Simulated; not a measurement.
# S8Ho4Cu4, PBEsol: a self-consistent calculation at fixed positions

Program: an electronic-structure code (development build), plane waves with its own PAW datasets. The cell matches entry 7221517 of the Crystallography Open Database, at 0.998 times its volume per atom.

## Input

Lengths are in Å, energies in eV and positions fractional. Keys for the starting density, mixing and convergence are left out.

```yaml
crystal:
  lattice:
    - [13.36114484, 0.0, 0.0]
    - [0.0, 3.96370702, 0.0]
    - [0.0, 0.0, 6.26339271]
  atoms:
    - { symbol: S, position: [0.4617, 0.25, 0.76], spin: 0.0 }
    - { symbol: S, position: [0.0383, 0.75, 0.26], spin: 0.0 }
    - { symbol: S, position: [0.9617, 0.25, 0.74], spin: 0.0 }
    - { symbol: S, position: [0.5383, 0.75, 0.24], spin: 0.0 }
    - { symbol: Ho, position: [0.13474, 0.25, 0.49299], spin: 4.0 }
    - { symbol: Ho, position: [0.36526, 0.75, 0.99299], spin: 4.0 }
    - { symbol: Ho, position: [0.63474, 0.25, 0.00701], spin: 4.0 }
    - { symbol: Ho, position: [0.86526, 0.75, 0.50701], spin: 4.0 }
    - { symbol: Cu, position: [0.4469, 0.25, 0.389], spin: 1.0 }
    - { symbol: Cu, position: [0.0531, 0.75, 0.889], spin: 1.0 }
    - { symbol: Cu, position: [0.9469, 0.25, 0.111], spin: 1.0 }
    - { symbol: Cu, position: [0.5531, 0.75, 0.611], spin: 1.0 }
    - { symbol: S, position: [0.2931, 0.25, 0.2313], spin: 0.0 }
    - { symbol: S, position: [0.2069, 0.75, 0.7313], spin: 0.0 }
    - { symbol: S, position: [0.7931, 0.25, 0.2687], spin: 0.0 }
    - { symbol: S, position: [0.7069, 0.75, 0.7687], spin: 0.0 }
kpoints:
  mp_grid: { grid: [2, 5, 3], shift: [0.0, 0.5, 0.5] }
magnetization:
  spin_polarized: true
scf:
  occupations: { method: fermi_dirac }
hamiltonian:
  pseudopotentials: { kind: paw }
  xc: pbesol
basis:
  ecutwfc: 420
```

## Result

- Free energy: -78287.0380 eV per cell, -4892.9399 eV per atom (its zero depends on the PAW datasets)
- Energy extrapolated to zero smearing: -78286.8548 eV per cell
- Valence electrons: 208
- k-points at the start of the run: 12
- Spin: collinear

Electrons near each atom are the smooth valence density's integral over a sphere (radii in Å: S 1.32, Ho 1.40, Cu 1.40). The spheres may overlap, only waves up to 11 Å⁻¹ are summed, and the values aren't ionic charges. The spin moments are the program's own, from other spheres that don't overlap.

| Atom | Electrons | Spin moment, μB |
|---|---|---|
| S 1 | 5.43 | 0.04 |
| S 2 | 5.43 | 0.04 |
| S 3 | 5.43 | 0.04 |
| S 4 | 5.43 | 0.04 |
| Ho 5 | 18.87 | 3.71 |
| Ho 6 | 18.87 | 3.71 |
| Ho 7 | 18.87 | 3.71 |
| Ho 8 | 18.87 | 3.71 |
| Cu 9 | 18.54 | 0.06 |
| Cu 10 | 18.54 | 0.06 |
| Cu 11 | 18.54 | 0.06 |
| Cu 12 | 18.54 | 0.06 |
| S 13 | 5.44 | 0.04 |
| S 14 | 5.44 | 0.04 |
| S 15 | 5.44 | 0.04 |
| S 16 | 5.44 | 0.04 |

Long-wave Fourier components of the smooth valence density, as the integral over the cell of the density times exp(-iG·r), in electrons:

| h k l | d, Å | Re | Im |
|---|---|---|---|
| 2 0 0 | 6.681 | 47.3 | 0.00 |
| 1 0 1 | 5.671 | 1.10 | 0.00 |
| 1 0 -1 | 5.671 | 1.10 | 0.00 |
| 2 0 1 | 4.569 | 24.7 | 0.00 |
| 2 0 -1 | 4.569 | -24.7 | 0.00 |
| 3 0 1 | 3.630 | 76.0 | 0.00 |
| 3 0 -1 | 3.630 | 76.0 | 0.00 |
| 2 1 0 | 3.409 | -7.35 | 0.00 |
| 2 -1 0 | 3.409 | 7.35 | 0.00 |
| 0 1 1 | 3.349 | -41.6 | 0.00 |
| 0 1 -1 | 3.349 | 41.6 | 0.00 |
| 4 0 0 | 3.340 | -28.8 | 0.00 |
| 1 1 1 | 3.249 | 55.9 | 0.00 |
| 1 1 -1 | 3.249 | 55.9 | 0.00 |

A later search on this cell and these settings reached a state 2.3 meV per atom lower, so the state above isn't the ground state. An open f shell has many self-consistent states, and a run often ends in a higher one.
